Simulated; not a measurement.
# InSi2Au2AgNO2, r2SCAN: a self-consistent calculation at fixed positions

Program: an electronic-structure code (development build), plane waves with its own PAW datasets. The cell is a stack of two films. It was generated, and needn't be a real material.

## Input

Lengths are in Å, energies in eV and positions fractional. Keys for the starting density, mixing and convergence are left out.

```yaml
crystal:
  lattice:
    - [5.085041, 0.070965, 0.017566]
    - [1.423271, -3.643574, 0.061849]
    - [0.028819, -0.13249, 8.534428]
  atoms:
    - { symbol: In, position: [0.523678, 0.195513, 0.19087] }
    - { symbol: Si, position: [0.873996, 0.513799, 0.416916] }
    - { symbol: Si, position: [0.510231, 0.698661, 0.547491] }
    - { symbol: Au, position: [0.952411, 0.481503, 0.041627] }
    - { symbol: Au, position: [0.108248, 0.897437, 0.334456] }
    - { symbol: Ag, position: [0.391133, 0.934869, 0.798466] }
    - { symbol: "N", position: [0.059126, 0.097525, 0.941196] }
    - { symbol: O, position: [0.002977, 0.62695, 0.671613] }
    - { symbol: O, position: [0.784389, 0.236047, 0.912858] }
kpoints:
  mp_grid: { grid: [4, 5, 2], shift: [0.0, 0.5, 0.5] }
magnetization:
  spin_polarized: false
scf:
  occupations: { method: fermi_dirac }
  lower_state_search: "off"
hamiltonian:
  pseudopotentials: { kind: paw }
  xc: r2scan
basis:
  ecutwfc: 500
```

## Result

- Free energy: -42328.3472 eV per cell, -4703.1497 eV per atom (its zero depends on the PAW datasets)
- Energy extrapolated to zero smearing: -42328.2678 eV per cell
- Valence electrons: 95
- k-points at the start of the run: 20
- Spin: not polarised

Electrons near each atom are the smooth valence density's integral over a sphere (radii in Å: In 1.40, Si 1.40, Au 1.40, Ag 1.40, N 1.02, O 0.95). The spheres may overlap, only waves up to 11 Å⁻¹ are summed, and the values aren't ionic charges.

| Atom | Electrons |
|---|---|
| In 1 | 11.35 |
| Si 2 | 3.67 |
| Si 3 | 3.34 |
| Au 4 | 18.71 |
| Au 5 | 18.05 |
| Ag 6 | 18.13 |
| N 7 | 5.73 |
| O 8 | 5.35 |
| O 9 | 5.94 |

Long-wave Fourier components of the smooth valence density, as its integral over the cell times exp(-iG·r), in electrons:

| h k l | d, Å | Re | Im |
|---|---|---|---|
| 0 0 1 | 8.531 | 18.2 | -4.70 |
| 1 0 0 | 4.762 | 14.2 | -8.43 |
| 0 0 2 | 4.266 | -9.11 | 11.2 |
| 1 0 -1 | 4.167 | 0.98 | 18.4 |
| 1 0 1 | 4.150 | 5.59 | -2.69 |
| 0 1 0 | 3.662 | 11.4 | 2.40 |
| 1 1 0 | 3.571 | -4.26 | -12.5 |
| 0 1 1 | 3.404 | -12.9 | -12.8 |
| 0 1 -1 | 3.328 | -0.16 | -17.8 |
| 1 1 1 | 3.326 | 3.24 | -19.7 |
| 1 1 -1 | 3.263 | -27.3 | 3.30 |
| 1 0 -2 | 3.185 | 9.02 | 12.0 |
| 1 0 2 | 3.170 | 29.3 | 16.7 |
| 0 0 3 | 2.844 | 7.77 | -6.27 |

This state isn't known to be the ground state.
